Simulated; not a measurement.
# Rh3TaSiAs, r2SCAN: a self-consistent calculation at fixed positions

Program: an electronic-structure code (development build), plane waves with its own PAW datasets. The cell is a stack of two films. It was generated, and needn't be a real material.

## Input

Lengths are in Å, energies in eV and positions fractional. Keys for the starting density, mixing and convergence are left out.

```yaml
crystal:
  lattice:
    - [3.826667, -0.061826, 0.045531]
    - [0.061826, -3.744484, -0.104735]
    - [0.083294, 0.191599, 6.889732]
  atoms:
    - { symbol: Rh, position: [0.963197, 0.122154, 0.090631] }
    - { symbol: Rh, position: [0.543261, 0.53671, 0.112163] }
    - { symbol: Rh, position: [0.496621, 0.139563, 0.421046] }
    - { symbol: Ta, position: [0.009806, 0.590078, 0.442376] }
    - { symbol: Si, position: [0.231602, 0.194421, 0.783202] }
    - { symbol: As, position: [0.798778, 0.62686, 0.756361] }
kpoints:
  mp_grid: { grid: [5, 5, 3], shift: [0.5, 0.0, 0.5] }
magnetization:
  spin_polarized: false
scf:
  occupations: { method: fermi_dirac }
hamiltonian:
  pseudopotentials: { kind: paw }
  xc: r2scan
basis:
  ecutwfc: 500
```

## Result

- Free energy: -34692.1157 eV per cell, -5782.0193 eV per atom (its zero depends on the PAW datasets)
- Energy extrapolated to zero smearing: -34692.0319 eV per cell
- Valence electrons: 83
- k-points at the start of the run: 38
- Spin: not polarised

Electrons near each atom are the smooth valence density's integral over a sphere (radii in Å: Rh 1.40, Ta 1.40, Si 1.40, As 1.40). The spheres may overlap, only waves up to 11 Å⁻¹ are summed, and the values aren't ionic charges.

| Atom | Electrons |
|---|---|
| Rh 1 | 16.54 |
| Rh 2 | 16.48 |
| Rh 3 | 16.47 |
| Ta 4 | 11.31 |
| Si 5 | 3.47 |
| As 6 | 14.52 |

Long-wave Fourier components of the smooth valence density, as its integral over the cell times exp(-iG·r), in electrons:

| h k l | d, Å | Re | Im |
|---|---|---|---|
| 0 0 1 | 6.880 | 1.91 | -12.9 |
| 1 0 0 | 3.824 | -0.56 | 14.7 |
| 0 1 0 | 3.739 | -9.44 | -4.61 |
| 0 0 2 | 3.440 | 6.85 | -6.15 |
| 1 0 1 | 3.379 | -1.14 | 13.0 |
| 0 1 -1 | 3.365 | 9.49 | 5.02 |
| 1 0 -1 | 3.307 | 10.3 | -2.20 |
| 0 1 1 | 3.210 | -14.2 | -5.95 |
| 1 1 0 | 2.720 | -3.20 | -3.60 |
| 1 -1 0 | 2.629 | 8.91 | -10.7 |
| 0 1 -2 | 2.606 | 7.28 | -14.7 |
| 1 0 2 | 2.590 | 2.90 | -10.5 |
| 1 1 -1 | 2.549 | 18.3 | -2.91 |
| 1 0 -2 | 2.526 | -5.86 | -3.66 |

This state isn't known to be the ground state.
